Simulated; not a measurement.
# PrMn2Si2, a composed functional: a self-consistent calculation at fixed positions

Program: an electronic-structure code (development build), plane waves with its own PAW datasets. The cell is a crystal's, with a point defect. It was generated, and needn't be a real material.

## Input

Lengths are in Å, energies in eV and positions fractional. Keys for the starting density, mixing and convergence are left out.

```yaml
crystal:
  lattice:
    - [-0.016839, 3.993588, 0.040116]
    - [4.073933, -0.016839, -0.010363]
    - [2.04215, 1.935717, -5.244432]
  atoms:
    - { symbol: Pr, position: [0.977065, 0.028467, 0.018569] }
    - { symbol: Mn, position: [0.703016, 0.222437, 0.501102] }
    - { symbol: Si, position: [0.249211, 0.65238, 0.512084] }
    - { symbol: Mn, position: [0.341662, 0.325398, 0.256344] }
    - { symbol: Si, position: [0.675441, 0.558082, 0.73095] }
kpoints:
  mp_grid: { grid: [5, 5, 4], shift: [0.5, 0.0, 0.0] }
magnetization:
  spin_polarized: false
scf:
  occupations: { method: fermi_dirac, width: 0.1456 }
  lower_state_search: "off"
hamiltonian:
  pseudopotentials: { kind: paw }
  xc: { exchange: { pbe: 0.55, b88: 0.45 }, correlation: lda }
basis:
  ecutwfc: 420
```

## Result

- Free energy: -16172.3936 eV per cell, -3234.4787 eV per atom (its zero depends on the PAW datasets)
- Energy extrapolated to zero smearing: -16171.9310 eV per cell
- Valence electrons: 51
- k-points at the start of the run: 51
- Spin: not polarised

Electrons near each atom are the smooth valence density's integral over a sphere (radii in Å: Pr 1.40, Mn 1.40, Si 1.40). The spheres may overlap, only waves up to 11 Å⁻¹ are summed, and the values aren't ionic charges.

| Atom | Electrons |
|---|---|
| Pr 1 | 10.54 |
| Mn 2 | 14.88 |
| Si 3 | 3.78 |
| Mn 4 | 14.82 |
| Si 5 | 3.88 |

Long-wave Fourier components of the smooth valence density, as its integral over the cell times exp(-iG·r), in electrons:

| h k l | d, Å | Re | Im |
|---|---|---|---|
| 0 0 1 | 5.258 | -7.20 | -11.3 |
| 0 1 1 | 3.805 | -4.62 | 11.9 |
| 0 1 0 | 3.792 | 1.11 | -21.5 |
| 1 0 0 | 3.758 | -3.40 | 2.30 |
| 1 0 1 | 3.708 | -0.39 | -3.46 |
| 1 -1 0 | 2.863 | 4.84 | -0.77 |
| 1 1 1 | 2.840 | 5.10 | -0.95 |
| 0 1 2 | 2.664 | 11.3 | -2.63 |
| 1 0 -1 | 2.661 | 16.4 | -11.9 |
| 0 1 -1 | 2.651 | 12.5 | 5.24 |
| 0 0 2 | 2.629 | 4.35 | -0.68 |
| 1 0 2 | 2.609 | 8.01 | 15.0 |
| 1 -1 -1 | 2.534 | 13.7 | 11.6 |
| 1 1 0 | 2.510 | 8.35 | 11.7 |

This state isn't known to be the ground state.
